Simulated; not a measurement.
# VO3Co, HSE06: a self-consistent calculation at fixed positions

Program: an electronic-structure code (development build), plane waves with its own PAW datasets. The cell is a known structure type with other elements put in, at an estimated volume. It was generated, and needn't be a real material.

## Input

Lengths are in Å, energies in eV and positions fractional. Keys for the starting density, mixing and convergence are left out.

```yaml
crystal:
  lattice:
    - [3.356672, 0.0, 0.0]
    - [0.0, 3.356672, 0.0]
    - [0.0, 0.0, 3.356672]
  atoms:
    - { symbol: V, position: [0.0, 0.0, 0.0] }
    - { symbol: O, position: [0.0, 0.5, 0.5] }
    - { symbol: O, position: [0.5, 0.0, 0.5] }
    - { symbol: O, position: [0.5, 0.5, 0.0] }
    - { symbol: Co, position: [0.5, 0.5, 0.5] }
kpoints:
  mp_grid: { grid: [3, 3, 3], shift: [0, 0, 0] }
magnetization:
  spin_polarized: false
scf:
  occupations: { method: fermi_dirac }
hamiltonian:
  pseudopotentials: { kind: paw }
  xc: hse06
basis:
  ecutwfc: 420
```

## Result

The hybrid ran on the mesh above. Its free energy and density were then corrected to a 5×5×5 mesh, by adding the change that a PBE run showed between the two meshes.

- Free energy: -9730.3790 eV per cell, -1946.0758 eV per atom (its zero depends on the PAW datasets)
- Valence electrons: 48
- k-points at the start of the run: 4
- Spin: not polarised

Electrons near each atom are the smooth valence density's integral over a sphere (radii in Å: V 1.40, O 0.95, Co 1.39). The spheres may overlap, only waves up to 11 Å⁻¹ are summed, and the values aren't ionic charges.

| Atom | Electrons |
|---|---|
| V 1 | 11.84 |
| O 2 | 6.05 |
| O 3 | 6.05 |
| O 4 | 6.05 |
| Co 5 | 21.62 |

Long-wave Fourier components of the smooth valence density, as its integral over the cell times exp(-iG·r), in electrons:

| h k l | d, Å | Re | Im |
|---|---|---|---|
| 0 0 1 | 3.357 | -9.02 | 0.00 |
| 0 1 0 | 3.357 | -9.02 | 0.00 |
| 1 0 0 | 3.357 | -9.02 | 0.00 |
| 0 1 1 | 2.373 | 13.9 | 0.00 |
| 0 1 -1 | 2.373 | 13.9 | 0.00 |
| 1 0 1 | 2.373 | 13.9 | 0.00 |
| 1 0 -1 | 2.373 | 13.9 | 0.00 |
| 1 1 0 | 2.373 | 13.9 | 0.00 |
| 1 -1 0 | 2.373 | 13.9 | 0.00 |
| 1 1 1 | 1.938 | 4.95 | 0.00 |
| 1 1 -1 | 1.938 | 4.95 | 0.00 |
| 1 -1 1 | 1.938 | 4.95 | 0.00 |
| 1 -1 -1 | 1.938 | 4.95 | 0.00 |
| 0 0 2 | 1.678 | 19.7 | 0.00 |

A later search on this cell and these settings reached a state 140 meV per atom lower, so the state above isn't the ground state.
